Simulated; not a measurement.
# K2CdSe2F6, a composed functional: a self-consistent calculation at fixed positions

Program: an electronic-structure code (development build), plane waves with its own PAW datasets. The cell is a known structure type with other elements put in, then strained and with its atoms displaced. It was generated, and needn't be a real material.

## Input

Lengths are in Å, energies in eV and positions fractional. Keys for the starting density, mixing and convergence are left out.

```yaml
crystal:
  lattice:
    - [5.889714, -0.075895, 0.045152]
    - [-3.010584, 5.137908, 0.051836]
    - [0.093873, -3.304716, 6.405204]
  atoms:
    - { symbol: K, position: [0.80679, 0.611489, 0.414813] }
    - { symbol: K, position: [0.191943, 0.393914, 0.590692] }
    - { symbol: Cd, position: [0.995559, 0.994673, 0.001312] }
    - { symbol: Se, position: [0.623158, 0.243521, 0.866415] }
    - { symbol: Se, position: [0.377234, 0.755702, 0.132285] }
    - { symbol: F, position: [0.742707, 0.020168, 0.758188] }
    - { symbol: F, position: [0.745357, 0.49085, 0.760932] }
    - { symbol: F, position: [0.275633, 0.016578, 0.763839] }
    - { symbol: F, position: [0.261099, 0.984405, 0.246801] }
    - { symbol: F, position: [0.725881, 0.98545, 0.245027] }
    - { symbol: F, position: [0.260537, 0.522753, 0.243929] }
kpoints:
  mp_grid: { grid: [4, 4, 3], shift: [0.0, 0.5, 0.0] }
magnetization:
  spin_polarized: false
scf:
  occupations: { method: fermi_dirac }
  lower_state_search: "off"
hamiltonian:
  pseudopotentials: { kind: paw }
  xc: { exchange: r2scan, correlation: pbe }
basis:
  ecutwfc: 500
```

## Result

- Free energy: -27156.2080 eV per cell, -2468.7462 eV per atom (its zero depends on the PAW datasets)
- Energy extrapolated to zero smearing: -27156.0957 eV per cell
- Valence electrons: 112
- k-points at the start of the run: 24
- Spin: not polarised

Electrons near each atom are the smooth valence density's integral over a sphere (radii in Å: K 1.40, Cd 1.40, Se 1.40, F 0.96). The spheres may overlap, only waves up to 11 Å⁻¹ are summed, and the values aren't ionic charges.

| Atom | Electrons |
|---|---|
| K 1 | 7.81 |
| K 2 | 7.81 |
| Cd 3 | 18.62 |
| Se 4 | 16.62 |
| Se 5 | 16.62 |
| F 6 | 6.84 |
| F 7 | 6.84 |
| F 8 | 6.84 |
| F 9 | 6.83 |
| F 10 | 6.83 |
| F 11 | 6.84 |

Long-wave Fourier components of the smooth valence density, as its integral over the cell times exp(-iG·r), in electrons:

| h k l | d, Å | Re | Im |
|---|---|---|---|
| 0 0 1 | 6.452 | 26.7 | 0.13 |
| 1 -1 0 | 4.984 | -1.80 | 0.02 |
| 1 0 0 | 4.913 | -0.81 | 0.58 |
| 0 1 -1 | 4.893 | -1.27 | 0.80 |
| 0 1 0 | 4.566 | 19.6 | 0.97 |
| 1 -1 1 | 4.549 | 19.3 | -0.31 |
| 1 0 -1 | 4.420 | 19.3 | 0.09 |
| 1 0 1 | 3.542 | -18.4 | 0.49 |
| 1 -1 -1 | 3.531 | -17.9 | -0.23 |
| 0 1 -2 | 3.459 | -17.9 | 0.05 |
| 0 0 2 | 3.226 | -16.5 | 0.82 |
| 0 1 1 | 3.128 | 44.4 | 0.00 |
| 1 -1 2 | 3.095 | 44.8 | -0.39 |
| 1 0 -2 | 3.029 | 43.2 | 0.80 |

This state isn't known to be the ground state.
